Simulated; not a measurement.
# Sn6Be10, r2SCAN: a self-consistent calculation at fixed positions

Program: an electronic-structure code (development build), plane waves with its own PAW datasets. The cell is a known structure type with other elements put in, at an estimated volume. It was generated, and needn't be a real material.

## Input

Lengths are in Å, energies in eV and positions fractional. Keys for the starting density, mixing and convergence are left out.

```yaml
crystal:
  lattice:
    - [0.0, 0.0, 4.944195]
    - [5.041493, -5.041493, 2.472097]
    - [5.041493, 5.041493, -2.472097]
  atoms:
    - { symbol: Sn, position: [0.25, 0.0, 0.0] }
    - { symbol: Sn, position: [0.75, 0.0, 0.0] }
    - { symbol: Be, position: [0.215, 0.87, 0.3] }
    - { symbol: Be, position: [0.085, 0.7, 0.87] }
    - { symbol: Be, position: [0.785, 0.13, 0.7] }
    - { symbol: Be, position: [0.915, 0.3, 0.13] }
    - { symbol: Be, position: [0.285, 0.3, 0.87] }
    - { symbol: Be, position: [0.415, 0.87, 0.7] }
    - { symbol: Be, position: [0.715, 0.7, 0.13] }
    - { symbol: Be, position: [0.585, 0.13, 0.3] }
    - { symbol: Be, position: [0.75, 0.5, 0.5] }
    - { symbol: Be, position: [0.25, 0.5, 0.5] }
    - { symbol: Sn, position: [0.66, 0.5, 0.82] }
    - { symbol: Sn, position: [0.16, 0.18, 0.5] }
    - { symbol: Sn, position: [0.34, 0.5, 0.18] }
    - { symbol: Sn, position: [0.84, 0.82, 0.5] }
kpoints:
  mp_grid: { grid: [4, 3, 3], shift: [0.0, 0.0, 0.0] }
magnetization:
  spin_polarized: false
scf:
  occupations: { method: fermi_dirac }
  lower_state_search: "off"
hamiltonian:
  pseudopotentials: { kind: paw }
  xc: r2scan
basis:
  ecutwfc: 500
```

## Result

- Free energy: -37150.5542 eV per cell, -2321.9096 eV per atom (its zero depends on the PAW datasets)
- Energy extrapolated to zero smearing: -37150.4635 eV per cell
- Valence electrons: 104
- k-points at the start of the run: 14
- Spin: not polarised

Electrons near each atom are the smooth valence density's integral over a sphere (radii in Å: Sn 1.40, Be 1.31). The spheres may overlap, only waves up to 11 Å⁻¹ are summed, and the values aren't ionic charges.

| Atom | Electrons |
|---|---|
| Sn 1 | 12.78 |
| Sn 2 | 12.78 |
| Be 3 | 1.55 |
| Be 4 | 1.55 |
| Be 5 | 1.55 |
| Be 6 | 1.55 |
| Be 7 | 1.55 |
| Be 8 | 1.55 |
| Be 9 | 1.55 |
| Be 10 | 1.55 |
| Be 11 | 1.67 |
| Be 12 | 1.67 |
| Sn 13 | 12.37 |
| Sn 14 | 12.37 |
| Sn 15 | 12.37 |
| Sn 16 | 12.37 |

Long-wave Fourier components of the smooth valence density, as its integral over the cell times exp(-iG·r), in electrons:

| h k l | d, Å | Re | Im |
|---|---|---|---|
| 0 0 1 | 7.130 | 9.78 | 0.00 |
| 0 1 0 | 7.130 | 9.78 | 0.00 |
| 0 1 1 | 5.042 | 3.73 | 0.00 |
| 0 1 -1 | 5.042 | 3.73 | 0.00 |
| 0 0 2 | 3.565 | 24.4 | 0.00 |
| 0 2 0 | 3.565 | 24.4 | 0.00 |
| 1 0 1 | 3.332 | -25.5 | 0.00 |
| 1 0 -2 | 3.332 | 25.5 | 0.00 |
| 1 1 1 | 3.332 | 25.5 | 0.00 |
| 1 1 -2 | 3.332 | -25.6 | 0.00 |
| 1 2 0 | 3.332 | -25.5 | 0.00 |
| 1 2 -1 | 3.332 | 25.6 | 0.00 |
| 1 -1 0 | 3.332 | 25.5 | 0.00 |
| 1 -1 -1 | 3.332 | -25.5 | 0.00 |

This state isn't known to be the ground state.
